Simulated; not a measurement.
# BaYCo2I5, a composed functional +U: a self-consistent calculation at fixed positions

Program: an electronic-structure code (development build), plane waves with its own PAW datasets. The cell is a known structure type with other elements put in, then strained and with its atoms displaced. It was generated, and needn't be a real material.

## Input

Lengths are in Å, energies in eV and positions fractional. Keys for the starting density, mixing and convergence are left out.

```yaml
crystal:
  lattice:
    - [4.984605, -0.056208, -0.104246]
    - [-0.056208, 5.267126, -0.083067]
    - [-0.200936, -0.160114, 9.709383]
  atoms:
    - { symbol: Ba, position: [0.976126, 0.998421, 0.997331] }
    - { symbol: "Y", position: [0.977645, 0.000151, 0.514692] }
    - { symbol: Co, position: [0.505972, 0.506926, 0.276675] }
    - { symbol: Co, position: [0.515143, 0.498172, 0.741146] }
    - { symbol: I, position: [0.46838, 0.510939, 0.989029] }
    - { symbol: I, position: [0.994439, 0.512301, 0.316923] }
    - { symbol: I, position: [0.492449, 0.989836, 0.310794] }
    - { symbol: I, position: [0.012219, 0.511402, 0.686965] }
    - { symbol: I, position: [0.491836, 0.989726, 0.68826] }
kpoints:
  mp_grid: { grid: [4, 4, 2], shift: [0.5, 0.5, 0.5] }
magnetization:
  spin_polarized: false
scf:
  occupations: { method: fermi_dirac }
  lower_state_search: "off"
hamiltonian:
  pseudopotentials: { kind: paw }
  xc: { exchange: r2scan, correlation: pbe }
  hubbard:
    projectors: all-electron-ortho-atomic
    sites: [{ species: "Y", l: d, u_eff: 2.11 }]
basis:
  ecutwfc: 500
```

## Result

- Free energy: -57724.9421 eV per cell, -6413.8825 eV per atom (its zero depends on the PAW datasets)
- Energy extrapolated to zero smearing: -57724.8129 eV per cell
- Valence electrons: 140
- k-points at the start of the run: 16
- Spin: not polarised

Electrons near each atom are the smooth valence density's integral over a sphere (radii in Å: Ba 1.40, Y 1.40, Co 1.39, I 1.40). The spheres may overlap, only waves up to 11 Å⁻¹ are summed, and the values aren't ionic charges.

| Atom | Electrons |
|---|---|
| Ba 1 | 7.28 |
| Y 2 | 8.73 |
| Co 3 | 16.67 |
| Co 4 | 16.80 |
| I 5 | 15.22 |
| I 6 | 15.28 |
| I 7 | 15.25 |
| I 8 | 15.29 |
| I 9 | 15.26 |

Eigenvalues of the Hubbard occupation matrices (for one spin):

- Y 2 4d: 0.15 0.18 0.20 0.22 0.23

Long-wave Fourier components of the smooth valence density, as its integral over the cell times exp(-iG·r), in electrons:

| h k l | d, Å | Re | Im |
|---|---|---|---|
| 0 0 1 | 9.699 | -13.7 | 2.48 |
| 0 1 0 | 5.264 | -30.2 | 5.43 |
| 1 0 0 | 4.980 | -29.9 | -0.58 |
| 0 0 2 | 4.850 | -40.2 | 4.29 |
| 0 1 -1 | 4.692 | -11.9 | -0.06 |
| 0 1 1 | 4.564 | -10.2 | -1.03 |
| 1 0 -1 | 4.508 | -12.4 | -2.15 |
| 1 0 1 | 4.356 | -11.0 | -2.35 |
| 1 -1 0 | 3.660 | 2.78 | 2.32 |
| 0 1 -2 | 3.627 | 25.3 | 4.28 |
| 1 1 0 | 3.577 | 3.29 | 0.41 |
| 1 0 -2 | 3.550 | 26.8 | 3.63 |
| 0 1 2 | 3.510 | 24.1 | -7.78 |
| 1 -1 -1 | 3.433 | 23.4 | 1.81 |

This state isn't known to be the ground state.
